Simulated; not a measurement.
# Sn8O16, r2SCAN +U: a self-consistent calculation at fixed positions

Program: an electronic-structure code (development build), plane waves with its own PAW datasets. The cell is a crystal's, with a point defect. It was generated, and needn't be a real material.

## Input

Lengths are in Å, energies in eV and positions fractional. Keys for the starting density, mixing and convergence are left out.

```yaml
crystal:
  lattice:
    - [4.79084894, 4.79084894, 0.0]
    - [-4.79084894, 4.79084894, 0.0]
    - [0.0, 0.0, 6.3239206]
  atoms:
    - { symbol: Sn, position: [0.0, 0.012162641, 0.015513572] }
    - { symbol: Sn, position: [0.0, 0.012162641, 0.484486428] }
    - { symbol: Sn, position: [0.5, 0.5, 0.0] }
    - { symbol: Sn, position: [0.5, 0.5, 0.5] }
    - { symbol: Sn, position: [0.5, 0.0, 0.25] }
    - { symbol: Sn, position: [0.5, 0.0, 0.75] }
    - { symbol: Sn, position: [0.0, 0.5, 0.25] }
    - { symbol: Sn, position: [0.0, 0.481089624, 0.75] }
    - { symbol: O, position: [0.304, 0.0, 0.0] }
    - { symbol: O, position: [0.304, 0.0, 0.5] }
    - { symbol: O, position: [0.804, 0.5, 0.0] }
    - { symbol: O, position: [0.804, 0.5, 0.5] }
    - { symbol: O, position: [0.696, 0.0, 0.0] }
    - { symbol: O, position: [0.696, 0.0, 0.5] }
    - { symbol: O, position: [0.196, 0.5, 0.0] }
    - { symbol: O, position: [0.196, 0.5, 0.5] }
    - { symbol: O, position: [0.5, 0.696, 0.25] }
    - { symbol: O, position: [0.5, 0.696, 0.75] }
    - { symbol: O, position: [0.0, 0.196, 0.25] }
    - { symbol: O, position: [0.0, 0.196, 0.75] }
    - { symbol: O, position: [0.5, 0.304, 0.25] }
    - { symbol: O, position: [0.5, 0.304, 0.75] }
    - { symbol: O, position: [0.0, 0.804, 0.25] }
    - { symbol: O, position: [0.0, 0.804, 0.75], spin: 1.0 }
kpoints:
  mp_grid: { grid: [3, 3, 3], shift: [0.5, 0.5, 0.5] }
magnetization:
  spin_polarized: true
scf:
  occupations: { method: gaussian, width: 0.0981 }
hamiltonian:
  pseudopotentials: { kind: paw }
  xc: r2scan
  hubbard:
    projectors: all-electron-ortho-atomic
    sites: [{ species: O, l: p, u_eff: 6.03 }]
basis:
  ecutwfc: 500
total_charge: 1
```

## Result

- Free energy: -57384.6660 eV per cell, -2391.0278 eV per atom (its zero depends on the PAW datasets)
- Energy extrapolated to zero smearing: -57384.6660 eV per cell
- Valence electrons: 207
- k-points at the start of the run: 8
- Spin: collinear

Electrons near each atom are the smooth valence density's integral over a sphere (radii in Å: Sn 1.40, O 0.95). The spheres may overlap, only waves up to 11 Å⁻¹ are summed, and the values aren't ionic charges. The spin moments are the program's own, from other spheres that don't overlap.

| Atom | Electrons | Spin moment, μB |
|---|---|---|
| Sn 1 | 12.57 | 0.00 |
| Sn 2 | 12.57 | 0.00 |
| Sn 3 | 12.50 | 0.00 |
| Sn 4 | 12.50 | 0.00 |
| Sn 5 | 12.50 | 0.00 |
| Sn 6 | 12.50 | 0.00 |
| Sn 7 | 12.50 | 0.00 |
| Sn 8 | 12.58 | 0.00 |
| O 9 | 5.86 | 0.01 |
| O 10 | 5.86 | 0.01 |
| O 11 | 5.87 | 0.00 |
| O 12 | 5.87 | 0.00 |
| O 13 | 5.86 | 0.01 |
| O 14 | 5.86 | 0.01 |
| O 15 | 5.87 | 0.00 |
| O 16 | 5.87 | 0.00 |
| O 17 | 5.87 | 0.00 |
| O 18 | 5.87 | 0.00 |
| O 19 | 5.97 | 0.00 |
| O 20 | 5.90 | 0.00 |
| O 21 | 5.87 | 0.00 |
| O 22 | 5.87 | 0.00 |
| O 23 | 5.88 | 0.00 |
| O 24 | 5.52 | 0.88 |

Long-wave Fourier components of the smooth valence density, as its integral over the cell times exp(-iG·r), in electrons:

| h k l | d, Å | Re | Im |
|---|---|---|---|
| 0 1 0 | 6.775 | -0.13 | -3.40 |
| 1 0 0 | 6.775 | -0.33 | 0.00 |
| 0 0 1 | 6.324 | 0.00 | -2.52 |
| 1 1 0 | 4.791 | -0.09 | -3.07 |
| 1 -1 0 | 4.791 | -0.09 | 3.07 |
| 0 1 1 | 4.623 | 1.42 | -2.05 |
| 0 1 -1 | 4.623 | -1.42 | 2.05 |
| 1 0 1 | 4.623 | 0.00 | -2.29 |
| 1 0 -1 | 4.623 | 0.00 | 2.29 |
| 1 1 1 | 3.819 | 1.26 | -1.87 |
| 1 1 -1 | 3.819 | -1.26 | 1.87 |
| 1 -1 1 | 3.819 | -1.26 | -1.87 |
| 1 -1 -1 | 3.819 | 1.26 | 1.87 |
| 0 2 0 | 3.388 | 78.0 | -0.82 |

This state isn't known to be the ground state.
